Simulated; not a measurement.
# NiO2H2, HSE06: a self-consistent calculation at fixed positions

Program: an electronic-structure code (development build), plane waves with its own PAW datasets. The cell is strained, with displaced atoms. It was generated, and needn't be a real material.

## Input

Lengths are in Å, energies in eV and positions fractional. Keys for the starting density, mixing and convergence are left out.

```yaml
crystal:
  lattice:
    - [3.131927, -0.014125, 0.002355]
    - [-1.578196, 2.749304, 0.014565]
    - [0.003468, 0.026776, 4.596946]
  atoms:
    - { symbol: Ni, position: [0.004284, 0.020304, 0.003575], spin: 2.0 }
    - { symbol: O, position: [0.352891, 0.687877, 0.209755] }
    - { symbol: O, position: [0.664978, 0.337896, 0.790873] }
    - { symbol: H, position: [0.302297, 0.636712, 0.463591] }
    - { symbol: H, position: [0.656705, 0.324899, 0.543103] }
kpoints:
  mp_grid: { grid: [3, 3, 2], shift: [0, 0, 0] }
magnetization:
  spin_polarized: true
scf:
  occupations: { method: fermi_dirac, width: 0.02 }
hamiltonian:
  pseudopotentials: { kind: paw }
  xc: hse06
basis:
  ecutwfc: 420
```

## Result

The hybrid ran on the mesh above. Its free energy and density were then corrected to a 7×7×4 mesh, by adding the change that a PBE run showed between the two meshes.

- Free energy: -7003.6551 eV per cell, -1400.7310 eV per atom (its zero depends on the PAW datasets)
- Valence electrons: 32
- k-points at the start of the run: 10
- Spin: collinear
- Total spin moment of the cell: about 2.0 μB

Electrons near each atom are the smooth valence density's integral over a sphere (radii in Å: Ni 1.38, O 0.95, H 0.66). The spheres may overlap, only waves up to 11 Å⁻¹ are summed, and the values aren't ionic charges. The spin moments are the program's own, from other spheres that don't overlap.

| Atom | Electrons | Spin moment, μB |
|---|---|---|
| Ni 1 | 17.71 | 1.71 |
| O 2 | 5.75 | 0.08 |
| O 3 | 5.76 | 0.08 |
| H 4 | 0.67 | 0.00 |
| H 5 | 0.71 | 0.00 |

Long-wave Fourier components of the smooth valence density, as its integral over the cell times exp(-iG·r), in electrons:

| h k l | d, Å | Re | Im |
|---|---|---|---|
| 0 0 1 | 4.597 | 16.9 | -0.32 |
| 0 1 0 | 2.742 | 8.48 | -1.39 |
| 1 -1 0 | 2.730 | 8.26 | 1.18 |
| 1 0 0 | 2.709 | 7.79 | -0.13 |
| 0 1 1 | 2.367 | 17.8 | -2.18 |
| 1 -1 -1 | 2.352 | 4.80 | 1.28 |
| 0 1 -1 | 2.343 | 4.81 | -0.65 |
| 1 -1 1 | 2.343 | 17.6 | 1.03 |
| 1 0 1 | 2.341 | 5.02 | -0.18 |
| 1 0 -1 | 2.327 | 17.1 | -0.25 |
| 0 0 2 | 2.298 | 5.85 | -0.52 |
| 0 1 2 | 1.772 | 12.9 | -2.00 |
| 1 -1 -2 | 1.762 | 9.35 | 1.37 |
| 1 0 2 | 1.759 | 9.85 | -0.70 |

This state isn't known to be the ground state.
